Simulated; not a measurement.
# Br2Ba2H2, a composed functional: a self-consistent calculation at fixed positions

Program: an electronic-structure code (development build), plane waves with its own PAW datasets. The cell is a known structure type with other elements put in, at an estimated volume. It was generated, and needn't be a real material.

## Input

Lengths are in Å, energies in eV and positions fractional. Keys for the starting density, mixing and convergence are left out.

```yaml
crystal:
  lattice:
    - [4.50733, 0.0, 0.0]
    - [0.0, 4.50733, 0.0]
    - [0.0, 0.0, 7.408995]
  atoms:
    - { symbol: Br, position: [0.25, 0.25, 0.6578] }
    - { symbol: Br, position: [0.75, 0.75, 0.3422] }
    - { symbol: Ba, position: [0.25, 0.25, 0.1767] }
    - { symbol: Ba, position: [0.75, 0.75, 0.8233] }
    - { symbol: H, position: [0.75, 0.25, 0.0] }
    - { symbol: H, position: [0.25, 0.75, 0.0] }
kpoints:
  mp_grid: { grid: [4, 4, 3], shift: [0.0, 0.0, 0.5] }
magnetization:
  spin_polarized: false
scf:
  occupations: { method: gaussian, width: 0.1768 }
  lower_state_search: "off"
hamiltonian:
  pseudopotentials: { kind: paw }
  xc: { exchange: { rpbe: 0.89, slater: 0.11 }, correlation: vwn5 }
basis:
  ecutwfc: 420
```

## Result

- Free energy: -17665.4363 eV per cell, -2944.2394 eV per atom (its zero depends on the PAW datasets)
- Energy extrapolated to zero smearing: -17665.4363 eV per cell
- Valence electrons: 36
- k-points at the start of the run: 12
- Spin: not polarised

Electrons near each atom are the smooth valence density's integral over a sphere (radii in Å: Br 1.40, Ba 1.40, H 0.66). The spheres may overlap, only waves up to 11 Å⁻¹ are summed, and the values aren't ionic charges.

| Atom | Electrons |
|---|---|
| Br 1 | 6.16 |
| Br 2 | 6.16 |
| Ba 3 | 7.37 |
| Ba 4 | 7.37 |
| H 5 | 0.70 |
| H 6 | 0.70 |

Long-wave Fourier components of the smooth valence density, as its integral over the cell times exp(-iG·r), in electrons:

| h k l | d, Å | Re | Im |
|---|---|---|---|
| 0 0 1 | 7.409 | 2.50 | 0.00 |
| 0 1 1 | 3.851 | -1.86 | 0.00 |
| 0 1 -1 | 3.851 | 1.86 | 0.00 |
| 1 0 1 | 3.851 | -1.86 | 0.00 |
| 1 0 -1 | 3.851 | 1.86 | 0.00 |
| 0 0 2 | 3.704 | -7.03 | 0.00 |
| 1 1 0 | 3.187 | -12.3 | 0.00 |
| 1 -1 0 | 3.187 | 12.3 | 0.00 |
| 1 1 1 | 2.928 | 1.84 | 0.00 |
| 1 1 -1 | 2.928 | 1.84 | 0.00 |
| 1 -1 1 | 2.928 | -1.84 | 0.00 |
| 1 -1 -1 | 2.928 | -1.84 | 0.00 |
| 0 1 2 | 2.862 | -9.93 | 0.00 |
| 0 1 -2 | 2.862 | 9.93 | 0.00 |

This state isn't known to be the ground state.
